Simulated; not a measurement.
# Rb2Ag2Br2O2, PBE: a self-consistent calculation at fixed positions

Program: an electronic-structure code (development build), plane waves with its own PAW datasets. The cell is a known structure type with other elements put in, at an estimated volume. It was generated, and needn't be a real material.

## Input

Lengths are in Å, energies in eV and positions fractional. Keys for the starting density, mixing and convergence are left out.

```yaml
crystal:
  lattice:
    - [4.175542, 0.0, 0.0]
    - [0.0, 4.175542, 0.0]
    - [0.0, 0.0, 11.610966]
  atoms:
    - { symbol: Rb, position: [0.25, 0.25, 0.8912] }
    - { symbol: Rb, position: [0.75, 0.75, 0.1088] }
    - { symbol: Ag, position: [0.25, 0.25, 0.3447] }
    - { symbol: Ag, position: [0.75, 0.75, 0.6553] }
    - { symbol: Br, position: [0.25, 0.25, 0.596] }
    - { symbol: Br, position: [0.75, 0.75, 0.404] }
    - { symbol: O, position: [0.75, 0.25, 0.0] }
    - { symbol: O, position: [0.25, 0.75, 0.0] }
kpoints:
  mp_grid: { grid: [4, 4, 2], shift: [0.5, 0.5, 0.0] }
magnetization:
  spin_polarized: false
scf:
  occupations: { method: fermi_dirac }
  lower_state_search: "off"
hamiltonian:
  pseudopotentials: { kind: paw }
  xc: pbe
basis:
  ecutwfc: 420
```

## Result

- Free energy: -28412.5534 eV per cell, -3551.5692 eV per atom (its zero depends on the PAW datasets)
- Energy extrapolated to zero smearing: -28412.4532 eV per cell
- Valence electrons: 82
- k-points at the start of the run: 6
- Spin: not polarised

Electrons near each atom are the smooth valence density's integral over a sphere (radii in Å: Rb 1.40, Ag 1.40, Br 1.40, O 0.95). The spheres may overlap, only waves up to 11 Å⁻¹ are summed, and the values aren't ionic charges.

| Atom | Electrons |
|---|---|
| Rb 1 | 7.63 |
| Rb 2 | 7.63 |
| Ag 3 | 17.76 |
| Ag 4 | 17.76 |
| Br 5 | 6.01 |
| Br 6 | 6.01 |
| O 7 | 5.41 |
| O 8 | 5.41 |

Long-wave Fourier components of the smooth valence density, as its integral over the cell times exp(-iG·r), in electrons:

| h k l | d, Å | Re | Im |
|---|---|---|---|
| 0 0 1 | 11.611 | -6.47 | 0.00 |
| 0 0 2 | 5.806 | 5.90 | 0.00 |
| 0 1 1 | 3.929 | -12.5 | 0.00 |
| 0 1 -1 | 3.929 | 12.5 | 0.00 |
| 1 0 1 | 3.929 | -12.5 | 0.00 |
| 1 0 -1 | 3.929 | 12.5 | 0.00 |
| 0 0 3 | 3.870 | 35.7 | 0.00 |
| 0 1 2 | 3.390 | 28.4 | 0.00 |
| 0 1 -2 | 3.390 | -28.4 | 0.00 |
| 1 0 2 | 3.390 | 28.4 | 0.00 |
| 1 0 -2 | 3.390 | -28.4 | 0.00 |
| 1 1 0 | 2.953 | -29.9 | 0.00 |
| 1 -1 0 | 2.953 | 29.9 | 0.00 |
| 0 0 4 | 2.903 | -20.8 | 0.00 |

This state isn't known to be the ground state.
